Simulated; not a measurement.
# Co3Ta, a composed functional: a self-consistent calculation at fixed positions

Program: an electronic-structure code (development build), plane waves with its own PAW datasets. The cell is strained, with displaced atoms. It was generated, and needn't be a real material.

## Input

Lengths are in Å, energies in eV and positions fractional. Keys for the starting density, mixing and convergence are left out.

```yaml
crystal:
  lattice:
    - [3.610269, -0.095833, 0.00562]
    - [-0.095833, 3.466851, 0.024624]
    - [0.00562, 0.024624, 3.570154]
  atoms:
    - { symbol: Co, position: [0.002376, 0.492222, 0.510648] }
    - { symbol: Co, position: [0.5261, 0.007638, 0.507239] }
    - { symbol: Co, position: [0.506005, 0.49627, 0.029614] }
    - { symbol: Ta, position: [0.001356, 0.022813, 0.986764] }
kpoints:
  mp_grid: { grid: [3, 3, 3], shift: [0, 0, 0] }
magnetization:
  spin_polarized: false
scf:
  occupations: { method: fermi_dirac }
hamiltonian:
  pseudopotentials: { kind: paw }
  xc:
    exchange: pbe
    correlation: pbe
    exx: { coeff: 0.363, omega: 0.314 }
basis:
  ecutwfc: 420
```

## Result

The hybrid ran on the mesh above. Its free energy and density were then corrected to a 5×5×5 mesh, by adding the change that a PBE run showed between the two meshes.

- Free energy: -25300.8776 eV per cell, -6325.2194 eV per atom (its zero depends on the PAW datasets)
- Valence electrons: 64
- k-points at the start of the run: 14
- Spin: not polarised

Electrons near each atom are the smooth valence density's integral over a sphere (radii in Å: Co 1.39, Ta 1.40). The spheres may overlap, only waves up to 11 Å⁻¹ are summed, and the values aren't ionic charges.

| Atom | Electrons |
|---|---|
| Co 1 | 17.57 |
| Co 2 | 17.48 |
| Co 3 | 17.52 |
| Ta 4 | 11.69 |

Long-wave Fourier components of the smooth valence density, as its integral over the cell times exp(-iG·r), in electrons:

| h k l | d, Å | Re | Im |
|---|---|---|---|
| 1 0 0 | 3.606 | -5.70 | 2.51 |
| 0 0 1 | 3.570 | -6.13 | -0.33 |
| 0 1 0 | 3.463 | -6.05 | -2.74 |
| 1 -1 0 | 2.568 | -6.28 | 2.12 |
| 1 0 1 | 2.542 | -6.29 | 1.50 |
| 1 0 -1 | 2.532 | -6.30 | -4.14 |
| 0 1 1 | 2.503 | -6.13 | 2.39 |
| 0 1 -1 | 2.468 | -6.28 | -2.14 |
| 1 1 0 | 2.433 | -6.13 | 1.08 |
| 1 -1 -1 | 2.093 | 33.4 | 0.75 |
| 1 -1 1 | 2.077 | 32.7 | -4.51 |
| 1 1 1 | 2.022 | 31.8 | -4.92 |
| 1 1 -1 | 1.999 | 31.6 | 0.23 |
| 2 0 0 | 1.803 | 28.2 | -3.75 |

This state isn't known to be the ground state.
